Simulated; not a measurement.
# P2I6, r2SCAN: a self-consistent calculation at fixed positions

Program: an electronic-structure code (development build), plane waves with its own PAW datasets. The cell is a known structure type with other elements put in, then strained and with its atoms displaced. It was generated, and needn't be a real material.

## Input

Lengths are in Å, energies in eV and positions fractional. Keys for the starting density, mixing and convergence are left out.

```yaml
crystal:
  lattice:
    - [3.480237, 6.036216, 0.021228]
    - [-3.551935, 6.077612, 0.026901]
    - [0.018688, -4.01241, 6.383862]
  atoms:
    - { symbol: P, position: [0.149265, 0.161738, 0.49108] }
    - { symbol: P, position: [0.849489, 0.829318, 0.52499] }
    - { symbol: I, position: [0.434439, 0.092616, 0.245524] }
    - { symbol: I, position: [0.742262, 0.426548, 0.254835] }
    - { symbol: I, position: [0.074632, 0.735777, 0.236851] }
    - { symbol: I, position: [0.585395, 0.926133, 0.757048] }
    - { symbol: I, position: [0.256791, 0.594018, 0.778255] }
    - { symbol: I, position: [0.924836, 0.26059, 0.760492] }
kpoints:
  mp_grid: { grid: [3, 3, 3], shift: [0.0, 0.5, 0.0] }
magnetization:
  spin_polarized: false
scf:
  occupations: { method: fermi_dirac }
  lower_state_search: "off"
hamiltonian:
  pseudopotentials: { kind: paw }
  xc: r2scan
basis:
  ecutwfc: 500
```

## Result

- Free energy: -46685.9651 eV per cell, -5835.7456 eV per atom (its zero depends on the PAW datasets)
- Energy extrapolated to zero smearing: -46685.9647 eV per cell
- Valence electrons: 112
- k-points at the start of the run: 14
- Spin: not polarised

Electrons near each atom are the smooth valence density's integral over a sphere (radii in Å: P 1.39, I 1.40). The spheres may overlap, only waves up to 11 Å⁻¹ are summed, and the values aren't ionic charges.

| Atom | Electrons |
|---|---|
| P 1 | 3.91 |
| P 2 | 3.97 |
| I 3 | 15.02 |
| I 4 | 15.01 |
| I 5 | 15.01 |
| I 6 | 15.03 |
| I 7 | 15.01 |
| I 8 | 15.02 |

Long-wave Fourier components of the smooth valence density, as its integral over the cell times exp(-iG·r), in electrons:

| h k l | d, Å | Re | Im |
|---|---|---|---|
| 0 0 1 | 6.400 | -2.21 | 0.11 |
| 0 1 0 | 5.834 | 1.47 | 0.23 |
| 1 0 0 | 5.775 | 2.93 | 1.60 |
| 1 1 -1 | 5.763 | 0.66 | 1.45 |
| 0 1 -1 | 5.144 | -3.52 | -0.49 |
| 1 1 0 | 5.141 | -4.59 | 2.53 |
| 1 0 -1 | 5.112 | -4.63 | -3.90 |
| 0 1 1 | 3.785 | -3.53 | 3.51 |
| 1 0 1 | 3.765 | -0.34 | -1.51 |
| 1 1 -2 | 3.747 | -1.07 | -4.22 |
| 1 2 -1 | 3.519 | -29.0 | 2.74 |
| 1 -1 0 | 3.516 | -30.4 | -0.66 |
| 2 1 -1 | 3.484 | -29.3 | 1.24 |
| 1 1 1 | 3.255 | 4.82 | 3.21 |

This state isn't known to be the ground state.
